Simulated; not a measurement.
# TiP, PBEsol with spin-orbit coupling: a self-consistent calculation at fixed positions

Program: an electronic-structure code (development build), plane waves with its own PAW datasets. The cell is a known structure type with other elements put in, at an estimated volume. It was generated, and needn't be a real material.

## Input

Lengths are in Å, energies in eV and positions fractional. Keys for the starting density, mixing and convergence are left out.

```yaml
crystal:
  lattice:
    - [0.0, 2.6230584, 2.6230584]
    - [2.6230584, 0.0, 2.6230584]
    - [2.6230584, 2.6230584, 0.0]
  atoms:
    - { symbol: Ti, position: [0.0, 0.0, 0.0], spin: 1, spin_axis: [0.0, 0.70711, 0.70711] }
    - { symbol: P, position: [0.5, 0.5, 0.5] }
kpoints:
  mp_grid: { grid: [6, 6, 6], shift: [0.0, 0.0, 0.0] }
magnetization:
  noncollinear: true
  spin_orbit: true
scf:
  occupations: { method: cold, width: 0.1216 }
hamiltonian:
  pseudopotentials: { kind: paw_fr }
  xc: pbesol
basis:
  ecutwfc: 420
```

## Result

- Free energy: -3215.9546 eV per cell, -1607.9773 eV per atom (its zero depends on the PAW datasets)
- Energy extrapolated to zero smearing: -3215.9532 eV per cell
- Valence electrons: 17
- k-points at the start of the run: 46
- Spin: spinor wavefunctions, with every site's spin moment under 0.01 μB

Electrons near each atom are the smooth valence density's integral over a sphere (radii in Å: Ti 1.40, P 1.39). The spheres may overlap, only waves up to 11 Å⁻¹ are summed, and the values aren't ionic charges.

| Atom | Electrons |
|---|---|
| Ti 1 | 10.74 |
| P 2 | 4.59 |

Long-wave Fourier components of the smooth valence density, as the integral over the cell of the density times exp(-iG·r), in electrons:

| h k l | d, Å | Re | Im |
|---|---|---|---|
| 0 0 1 | 3.029 | 5.46 | 0.00 |
| 0 1 0 | 3.029 | 5.46 | 0.00 |
| 1 0 0 | 3.029 | 5.46 | 0.00 |
| 1 1 1 | 3.029 | 5.46 | 0.00 |
| 0 1 1 | 2.623 | 7.65 | 0.00 |
| 1 0 1 | 2.623 | 7.65 | 0.00 |
| 1 1 0 | 2.623 | 7.65 | 0.00 |
| 0 1 -1 | 1.855 | 4.46 | 0.00 |
| 1 0 -1 | 1.855 | 4.46 | 0.00 |
| 1 1 2 | 1.855 | 4.46 | 0.00 |
| 1 2 1 | 1.855 | 4.46 | 0.00 |
| 1 -1 0 | 1.855 | 4.46 | 0.00 |
| 2 1 1 | 1.855 | 4.46 | 0.00 |
| 0 1 2 | 1.582 | 3.52 | 0.00 |

This state isn't known to be the ground state.
